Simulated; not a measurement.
# Fe2Se2, LDA: a self-consistent calculation at fixed positions

Program: an electronic-structure code (development build), plane waves with its own PAW datasets. The cell is a known structure type with other elements put in, at an estimated volume, with no exact symmetry. It was generated, and needn't be a real material.

## Input

Lengths are in Å, energies in eV and positions fractional. Keys for the starting density, mixing and convergence are left out.

```yaml
crystal:
  lattice:
    - [3.613537, -0.160989, -0.151404]
    - [-1.946189, 3.167234, 0.077449]
    - [-0.247593, 0.003299, 6.045751]
  atoms:
    - { symbol: Fe, position: [0.075881, 0.059437, 0.006778], spin: 3.31, spin_axis: [0.0, 0.0, 1.0] }
    - { symbol: Fe, position: [0.035873, 0.035263, 0.53129], spin: 3.31, spin_axis: [0.95219, 0.0, -0.30552] }
    - { symbol: Se, position: [0.266062, 0.677812, 0.219681] }
    - { symbol: Se, position: [0.628968, 0.347275, 0.765874] }
kpoints:
  mp_grid: { grid: [6, 6, 3], shift: [0.5, 0.0, 0.5] }
magnetization:
  noncollinear: true
  spin_orbit: false
scf:
  occupations: { method: fermi_dirac, width: 0.0469 }
hamiltonian:
  pseudopotentials: { kind: paw }
  xc: lda
basis:
  ecutwfc: 420
```

## Result

The moments were held by a constraint that the input above leaves out: spin_locking {"lock_directions": true}.

- Free energy: -19605.6073 eV per cell, -4901.4018 eV per atom (its zero depends on the PAW datasets)
- Energy extrapolated to zero smearing: -19605.5861 eV per cell
- Valence electrons: 64
- k-points at the start of the run: 54
- Spin: spinor wavefunctions
- Total spin moment of the cell: about (2.6, 0.0, 1.2) μB

Electrons near each atom are the smooth valence density's integral over a sphere (radii in Å: Fe 1.40, Se 1.40). The spheres may overlap, only waves up to 11 Å⁻¹ are summed, and the values aren't ionic charges. The spin moments are the program's own, under a smooth weight round each atom that overlaps its neighbours', so an atom can show some of a neighbour's spin and they needn't add up to the total.

| Atom | Electrons | Spin moment (x, y, z), μB |
|---|---|---|
| Fe 1 | 15.91 | 0.01, 0.00, 1.79 |
| Fe 2 | 15.49 | 2.36, 0.00, -0.75 |
| Se 3 | 15.18 | 0.04, 0.00, 0.05 |
| Se 4 | 15.35 | 0.07, 0.00, 0.01 |

Long-wave Fourier components of the smooth valence density, as the integral over the cell of the density times exp(-iG·r), in electrons:

| h k l | d, Å | Re | Im |
|---|---|---|---|
| 0 0 1 | 6.030 | 4.44 | 2.40 |
| 1 -1 0 | 3.232 | 11.8 | -6.50 |
| 0 1 0 | 3.078 | 10.9 | -5.92 |
| 0 0 2 | 3.015 | 1.16 | -7.32 |
| 1 0 0 | 2.989 | 12.6 | -10.8 |
| 1 -1 -1 | 2.938 | -17.7 | -9.70 |
| 1 -1 1 | 2.767 | 13.6 | 7.19 |
| 1 0 -1 | 2.757 | 15.5 | 0.54 |
| 0 1 -1 | 2.746 | -19.3 | -0.94 |
| 0 1 1 | 2.736 | 15.9 | -0.49 |
| 1 0 1 | 2.605 | -17.9 | -7.85 |
| 1 -1 -2 | 2.288 | 23.5 | 5.15 |
| 1 0 -2 | 2.202 | 28.5 | 0.66 |
| 0 1 -2 | 2.159 | 21.5 | -1.67 |
